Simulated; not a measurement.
# Bi2Na2F12, PBE: a self-consistent calculation at fixed positions

Program: an electronic-structure code (development build), plane waves with its own PAW datasets. The cell is a slab in vacuum. It was generated, and needn't be a real material.

## Input

Lengths are in Å, energies in eV and positions fractional. Keys for the starting density, mixing and convergence are left out.

```yaml
crystal:
  lattice:
    - [6.057393, 0.0, 0.0]
    - [0.012969, 5.507483, 0.0]
    - [0.0, 0.0, 19.098444]
  atoms:
    - { symbol: Bi, position: [0.859033, 0.842274, 0.067588] }
    - { symbol: Bi, position: [0.431481, 0.348206, 0.281866] }
    - { symbol: Na, position: [0.361502, 0.342634, 0.069756] }
    - { symbol: Na, position: [0.935465, 0.844103, 0.277947] }
    - { symbol: F, position: [0.013277, 0.137249, 0.115522] }
    - { symbol: F, position: [0.590094, 0.641779, 0.324937] }
    - { symbol: F, position: [0.923952, 0.661806, 0.155936] }
    - { symbol: F, position: [0.498936, 0.171999, 0.370233] }
    - { symbol: F, position: [0.170939, 0.730261, 0.032382] }
    - { symbol: F, position: [0.738897, 0.247352, 0.247618] }
    - { symbol: F, position: [0.720794, 0.54779, 0.024044] }
    - { symbol: F, position: [0.293285, 0.058227, 0.235525] }
    - { symbol: F, position: [0.376688, 0.542553, 0.190003] }
    - { symbol: F, position: [0.947966, 0.033274, 0.402677] }
    - { symbol: F, position: [0.56113, 0.949664, 0.103218] }
    - { symbol: F, position: [0.130429, 0.456459, 0.313229] }
kpoints:
  mp_grid: { grid: [3, 3, 1], shift: [0.5, 0.5, 0.0] }
magnetization:
  spin_polarized: false
scf:
  occupations: { method: gaussian, width: 0.0223 }
  lower_state_search: "off"
hamiltonian:
  pseudopotentials: { kind: paw }
  xc: pbe
basis:
  ecutwfc: 420
```

## Result

- Free energy: -37463.0549 eV per cell, -2341.4409 eV per atom (its zero depends on the PAW datasets)
- Energy extrapolated to zero smearing: -37463.0462 eV per cell
- Valence electrons: 132
- k-points at the start of the run: 5
- Spin: not polarised

Electrons near each atom are the smooth valence density's integral over a sphere (radii in Å: Bi 1.40, Na 1.40, F 0.96). The spheres may overlap, only waves up to 11 Å⁻¹ are summed, and the values aren't ionic charges.

| Atom | Electrons |
|---|---|
| Bi 1 | 13.07 |
| Bi 2 | 13.17 |
| Na 3 | 8.12 |
| Na 4 | 8.13 |
| F 5 | 6.63 |
| F 6 | 6.65 |
| F 7 | 6.69 |
| F 8 | 6.64 |
| F 9 | 6.65 |
| F 10 | 6.66 |
| F 11 | 6.68 |
| F 12 | 6.68 |
| F 13 | 6.66 |
| F 14 | 6.36 |
| F 15 | 6.66 |
| F 16 | 6.67 |

Long-wave Fourier components of the smooth valence density, as its integral over the cell times exp(-iG·r), in electrons:

| h k l | d, Å | Re | Im |
|---|---|---|---|
| 0 0 1 | 19.098 | 32.0 | -92.1 |
| 0 0 2 | 9.549 | -18.8 | -15.6 |
| 0 0 3 | 6.366 | 26.6 | -13.6 |
| 1 0 0 | 6.057 | -1.22 | 3.42 |
| 1 0 1 | 5.774 | 5.39 | 8.75 |
| 1 0 -1 | 5.774 | 7.86 | -1.48 |
| 0 1 0 | 5.508 | -1.49 | 0.45 |
| 0 1 1 | 5.292 | -9.97 | 18.8 |
| 0 1 -1 | 5.292 | 3.53 | 14.6 |
| 1 0 2 | 5.115 | 12.7 | 0.28 |
| 1 0 -2 | 5.115 | 9.54 | 17.1 |
| 0 0 4 | 4.775 | 3.46 | -39.7 |
| 0 1 2 | 4.771 | 20.0 | 12.7 |
| 0 1 -2 | 4.771 | -6.03 | 18.1 |

This state isn't known to be the ground state.
